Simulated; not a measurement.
# Au6Tl2Ba2, PBE with spin-orbit coupling: a self-consistent calculation at fixed positions

Program: an electronic-structure code (development build), plane waves with its own PAW datasets. The cell is a known structure type with other elements put in, at an estimated volume. It was generated, and needn't be a real material.

## Input

Lengths are in Å, energies in eV and positions fractional. Keys for the starting density, mixing and convergence are left out.

```yaml
crystal:
  lattice:
    - [6.542694, 0.0, 0.0]
    - [0.0, 6.542694, 0.0]
    - [0.0, 0.0, 5.729615]
  atoms:
    - { symbol: Au, position: [0.0, 0.5, 0.5] }
    - { symbol: Au, position: [0.0, 0.0, 0.5] }
    - { symbol: Au, position: [0.5, 0.0, 0.5] }
    - { symbol: Au, position: [0.5, 0.5, 0.5] }
    - { symbol: Au, position: [0.25, 0.25, 0.82128] }
    - { symbol: Au, position: [0.75, 0.75, 0.17872] }
    - { symbol: Tl, position: [0.25, 0.25, 0.2683] }
    - { symbol: Tl, position: [0.75, 0.75, 0.7317] }
    - { symbol: Ba, position: [0.25, 0.75, 0.0] }
    - { symbol: Ba, position: [0.75, 0.25, 0.0] }
kpoints:
  mp_grid: { grid: [3, 3, 3], shift: [0.0, 0.0, 0.5] }
magnetization:
  noncollinear: true
  spin_orbit: true
scf:
  occupations: { method: fermi_dirac }
hamiltonian:
  pseudopotentials: { kind: paw_fr }
  xc: pbe
basis:
  ecutwfc: 420
```

## Result

- Free energy: -113992.2566 eV per cell, -11399.2257 eV per atom (its zero depends on the PAW datasets)
- Energy extrapolated to zero smearing: -113992.2028 eV per cell
- Valence electrons: 160
- k-points at the start of the run: 6
- Spin: spinor wavefunctions, with every site's spin moment under 0.01 μB

Electrons near each atom are the smooth valence density's integral over a sphere (radii in Å: Au 1.40, Tl 1.40, Ba 1.40). The spheres may overlap, only waves up to 11 Å⁻¹ are summed, and the values aren't ionic charges.

| Atom | Electrons |
|---|---|
| Au 1 | 17.84 |
| Au 2 | 17.84 |
| Au 3 | 17.84 |
| Au 4 | 17.84 |
| Au 5 | 17.88 |
| Au 6 | 17.88 |
| Tl 7 | 11.67 |
| Tl 8 | 11.67 |
| Ba 9 | 7.36 |
| Ba 10 | 7.36 |

Long-wave Fourier components of the smooth valence density, as its integral over the cell times exp(-iG·r), in electrons:

| h k l | d, Å | Re | Im |
|---|---|---|---|
| 0 0 1 | 5.730 | -40.0 | 0.00 |
| 1 1 0 | 4.626 | -38.0 | 0.00 |
| 1 -1 0 | 4.626 | 38.0 | 0.00 |
| 0 1 1 | 4.310 | 8.23 | 0.00 |
| 0 1 -1 | 4.310 | -8.23 | 0.00 |
| 1 0 1 | 4.310 | 8.23 | 0.00 |
| 1 0 -1 | 4.310 | -8.23 | 0.00 |
| 1 1 1 | 3.599 | -0.90 | 0.00 |
| 1 1 -1 | 3.599 | -0.90 | 0.00 |
| 1 -1 1 | 3.599 | 0.90 | 0.00 |
| 1 -1 -1 | 3.599 | 0.90 | 0.00 |
| 0 2 0 | 3.271 | 2.23 | 0.00 |
| 2 0 0 | 3.271 | 2.23 | 0.00 |
| 0 0 2 | 2.865 | 24.4 | 0.00 |

This state isn't known to be the ground state.
